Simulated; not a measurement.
# Si4Cu4Er4, a composed functional: a self-consistent calculation at fixed positions

Program: an electronic-structure code (development build), plane waves with its own PAW datasets. The cell matches entry 1542219 of the Crystallography Open Database, at 1.043 times its volume per atom.

## Input

Lengths are in Å, energies in eV and positions fractional. Keys for the starting density, mixing and convergence are left out.

```yaml
crystal:
  lattice:
    - [2.09358312, 3.62619345, 0.0]
    - [6.28074936, -3.62619345, 0.0]
    - [0.0, 0.0, 7.40182281]
  atoms:
    - { symbol: Si, position: [0.0, 0.3333, 0.75] }
    - { symbol: Si, position: [0.5, 0.8333, 0.75] }
    - { symbol: Si, position: [0.49995, 0.16665, 0.25] }
    - { symbol: Si, position: [0.99995, 0.66665, 0.25] }
    - { symbol: Cu, position: [0.0, 0.3333, 0.25], spin: 1.0 }
    - { symbol: Cu, position: [0.5, 0.8333, 0.25], spin: 1.0 }
    - { symbol: Cu, position: [0.49995, 0.16665, 0.75], spin: 1.0 }
    - { symbol: Cu, position: [0.99995, 0.66665, 0.75], spin: 1.0 }
    - { symbol: Er, position: [0.0, 0.0, 0.0], spin: 3.0 }
    - { symbol: Er, position: [0.5, 0.5, 0.0], spin: 3.0 }
    - { symbol: Er, position: [0.0, 0.0, 0.5], spin: 3.0 }
    - { symbol: Er, position: [0.5, 0.5, 0.5], spin: 3.0 }
kpoints:
  mp_grid: { grid: [4, 3, 3], shift: [0.0, 0.5, 0.0] }
magnetization:
  spin_polarized: true
scf:
  occupations: { method: fermi_dirac }
hamiltonian:
  pseudopotentials: { kind: paw }
  xc: { exchange: r2scan, correlation: pbe }
basis:
  ecutwfc: 500
```

## Result

- Free energy: -77478.2571 eV per cell, -6456.5214 eV per atom (its zero depends on the PAW datasets)
- Energy extrapolated to zero smearing: -77478.1786 eV per cell
- Valence electrons: 180
- k-points at the start of the run: 14
- Spin: collinear
- Total spin moment of the cell: about 11.9 μB

Electrons near each atom are the smooth valence density's integral over a sphere (radii in Å: Si 1.40, Cu 1.40, Er 1.40). The spheres may overlap, only waves up to 11 Å⁻¹ are summed, and the values aren't ionic charges. The spin moments are the program's own, from other spheres that don't overlap.

| Atom | Electrons | Spin moment, μB |
|---|---|---|
| Si 1 | 3.52 | -0.02 |
| Si 2 | 3.52 | -0.02 |
| Si 3 | 3.52 | -0.02 |
| Si 4 | 3.52 | -0.02 |
| Cu 5 | 18.79 | 0.01 |
| Cu 6 | 18.79 | 0.01 |
| Cu 7 | 18.79 | 0.01 |
| Cu 8 | 18.79 | 0.01 |
| Er 9 | 19.79 | 2.96 |
| Er 10 | 19.79 | 2.96 |
| Er 11 | 19.79 | 2.96 |
| Er 12 | 19.79 | 2.96 |

Long-wave Fourier components of the smooth valence density, as its integral over the cell times exp(-iG·r), in electrons:

| h k l | d, Å | Re | Im |
|---|---|---|---|
| 0 0 2 | 3.701 | -5.74 | 0.00 |
| 1 -1 0 | 3.626 | 29.1 | 0.00 |
| 0 2 0 | 3.626 | 29.1 | -0.01 |
| 1 1 0 | 3.626 | 29.1 | -0.01 |
| 1 -1 1 | 3.256 | 47.5 | 0.00 |
| 1 -1 -1 | 3.256 | -47.5 | 0.00 |
| 1 1 1 | 3.256 | -47.5 | -0.01 |
| 1 1 -1 | 3.256 | 47.5 | 0.01 |
| 0 2 1 | 3.256 | 47.5 | 0.01 |
| 0 2 -1 | 3.256 | -47.5 | -0.01 |
| 1 -1 2 | 2.590 | 79.9 | 0.00 |
| 1 -1 -2 | 2.590 | 79.9 | 0.00 |
| 1 1 2 | 2.590 | 79.9 | 0.01 |
| 1 1 -2 | 2.590 | 79.9 | 0.01 |

This state isn't known to be the ground state. An open f shell has many self-consistent states, and a run often ends in a higher one.
